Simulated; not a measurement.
# CrKP2S7, r2SCAN: a self-consistent calculation at fixed positions

Program: an electronic-structure code (development build), plane waves with its own PAW datasets. The cell is strained, with displaced atoms. It was generated, and needn't be a real material.

## Input

Lengths are in Å, energies in eV and positions fractional. Keys for the starting density, mixing and convergence are left out.

```yaml
crystal:
  lattice:
    - [4.256379, 4.661182, 0.044696]
    - [4.196322, -4.607831, -0.09746]
    - [0.90777, -0.087124, -6.105302]
  atoms:
    - { symbol: Cr, position: [0.493925, 0.50856, 0.99908] }
    - { symbol: K, position: [0.064295, 0.889452, 0.526374] }
    - { symbol: P, position: [0.057803, 0.362035, 0.913565] }
    - { symbol: P, position: [0.625698, 0.937024, 0.084292] }
    - { symbol: S, position: [0.807536, 0.45233, 0.779433] }
    - { symbol: S, position: [0.503715, 0.204093, 0.258664] }
    - { symbol: S, position: [0.519255, 0.872859, 0.808373] }
    - { symbol: S, position: [0.132563, 0.481661, 0.199736] }
    - { symbol: S, position: [0.332332, 0.380139, 0.724738] }
    - { symbol: S, position: [0.636953, 0.681547, 0.276465] }
    - { symbol: S, position: [0.992899, 0.033393, 0.984701] }
kpoints:
  mp_grid: { grid: [3, 3, 3], shift: [0.0, 0.0, 0.0] }
magnetization:
  spin_polarized: false
scf:
  occupations: { method: fermi_dirac }
  lower_state_search: "off"
hamiltonian:
  pseudopotentials: { kind: paw }
  xc: r2scan
basis:
  ecutwfc: 500
```

## Result

- Free energy: -12788.6744 eV per cell, -1162.6068 eV per atom (its zero depends on the PAW datasets)
- Energy extrapolated to zero smearing: -12788.5465 eV per cell
- Valence electrons: 75
- k-points at the start of the run: 14
- Spin: not polarised

Electrons near each atom are the smooth valence density's integral over a sphere (radii in Å: Cr 1.40, K 1.40, P 1.39, S 1.32). The spheres may overlap, only waves up to 11 Å⁻¹ are summed, and the values aren't ionic charges.

| Atom | Electrons |
|---|---|
| Cr 1 | 13.67 |
| K 2 | 7.81 |
| P 3 | 5.87 |
| P 4 | 5.54 |
| S 5 | 5.63 |
| S 6 | 5.31 |
| S 7 | 5.56 |
| S 8 | 5.42 |
| S 9 | 5.59 |
| S 10 | 5.70 |
| S 11 | 5.51 |

Long-wave Fourier components of the smooth valence density, as the integral over the cell of the density times exp(-iG·r), in electrons:

| h k l | d, Å | Re | Im |
|---|---|---|---|
| 1 0 0 | 6.258 | -10.2 | -0.73 |
| 0 1 0 | 6.151 | -11.3 | 0.86 |
| 0 0 1 | 6.097 | 18.8 | 1.62 |
| 0 1 1 | 4.652 | -10.3 | -5.70 |
| 1 -1 0 | 4.633 | 15.5 | 3.73 |
| 1 0 1 | 4.589 | -10.6 | 6.83 |
| 1 1 0 | 4.176 | 6.13 | 0.93 |
| 1 0 -1 | 4.175 | -13.2 | -0.40 |
| 0 1 -1 | 4.067 | -13.1 | -3.43 |
| 1 -1 -1 | 3.744 | 6.86 | 12.4 |
| 1 1 1 | 3.722 | 8.65 | -0.86 |
| 1 -1 1 | 3.635 | 7.13 | 11.6 |
| 1 1 -1 | 3.222 | -0.79 | -5.36 |
| 2 0 0 | 3.129 | 18.4 | -7.75 |

This state isn't known to be the ground state. Spin polarisation was switched off, and a magnetic state may lie much lower.
